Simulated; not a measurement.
# Gd3In3Au3, PBE: a self-consistent calculation at fixed positions

Program: an electronic-structure code (development build), plane waves with its own PAW datasets. The cell matches entry 1510157 of the Crystallography Open Database, at 0.996 times its volume per atom.

## Input

Lengths are in Å, energies in eV and positions fractional. Keys for the starting density, mixing and convergence are left out.

```yaml
crystal:
  lattice:
    - [7.68266938, 0.0, 0.0]
    - [-3.84133469, 6.65338342, 0.0]
    - [0.0, 0.0, 3.98564065]
  atoms:
    - { symbol: Gd, position: [0.585, 0.0, 0.5] }
    - { symbol: Gd, position: [0.415, 0.415, 0.5] }
    - { symbol: Gd, position: [0.0, 0.585, 0.5] }
    - { symbol: In, position: [0.245, 0.0, 0.0] }
    - { symbol: In, position: [0.755, 0.755, 0.0] }
    - { symbol: In, position: [0.0, 0.245, 0.0] }
    - { symbol: Au, position: [0.3333, 0.6667, 0.0] }
    - { symbol: Au, position: [0.6667, 0.3333, 0.0] }
    - { symbol: Au, position: [0.0, 0.0, 0.5] }
kpoints:
  mp_grid: { grid: [3, 3, 5], shift: [0.0, 0.0, 0.0] }
magnetization:
  spin_polarized: true
scf:
  occupations: { method: fermi_dirac }
hamiltonian:
  pseudopotentials: { kind: paw }
  xc: pbe
basis:
  ecutwfc: 420
```

## Result

- Free energy: -84244.8214 eV per cell, -9360.5357 eV per atom (its zero depends on the PAW datasets)
- Energy extrapolated to zero smearing: -84244.7350 eV per cell
- Valence electrons: 150
- k-points at the start of the run: 12
- Spin: collinear
- Total spin moment of the cell: about 21.1 μB

Electrons near each atom are the smooth valence density's integral over a sphere (radii in Å: Gd 1.40, In 1.40, Au 1.40). The spheres may overlap, only waves up to 11 Å⁻¹ are summed, and the values aren't ionic charges. The spin moments are the program's own, from other spheres that don't overlap.

| Atom | Electrons | Spin moment, μB |
|---|---|---|
| Gd 1 | 15.71 | 6.92 |
| Gd 2 | 15.71 | 6.92 |
| Gd 3 | 15.71 | 6.92 |
| In 4 | 11.60 | -0.01 |
| In 5 | 11.60 | -0.01 |
| In 6 | 11.60 | -0.01 |
| Au 7 | 17.95 | 0.00 |
| Au 8 | 17.95 | 0.00 |
| Au 9 | 18.07 | -0.01 |

Long-wave Fourier components of the smooth valence density, as its integral over the cell times exp(-iG·r), in electrons:

| h k l | d, Å | Re | Im |
|---|---|---|---|
| 1 -1 0 | 6.653 | 0.77 | 0.00 |
| 0 1 0 | 6.653 | 0.79 | 0.00 |
| 1 0 0 | 6.653 | 0.79 | 0.00 |
| 0 0 1 | 3.986 | 4.03 | 0.00 |
| 1 -2 0 | 3.841 | 18.1 | 5.97 |
| 2 -1 0 | 3.841 | 18.1 | -5.97 |
| 1 1 0 | 3.841 | 18.1 | 5.97 |
| 1 -1 1 | 3.419 | -8.78 | 0.00 |
| 1 -1 -1 | 3.419 | -8.78 | 0.00 |
| 0 1 1 | 3.419 | -8.77 | 0.00 |
| 0 1 -1 | 3.419 | -8.77 | 0.00 |
| 1 0 1 | 3.419 | -8.77 | 0.00 |
| 1 0 -1 | 3.419 | -8.77 | 0.00 |
| 2 -2 0 | 3.327 | 13.9 | 0.00 |

This state isn't known to be the ground state.
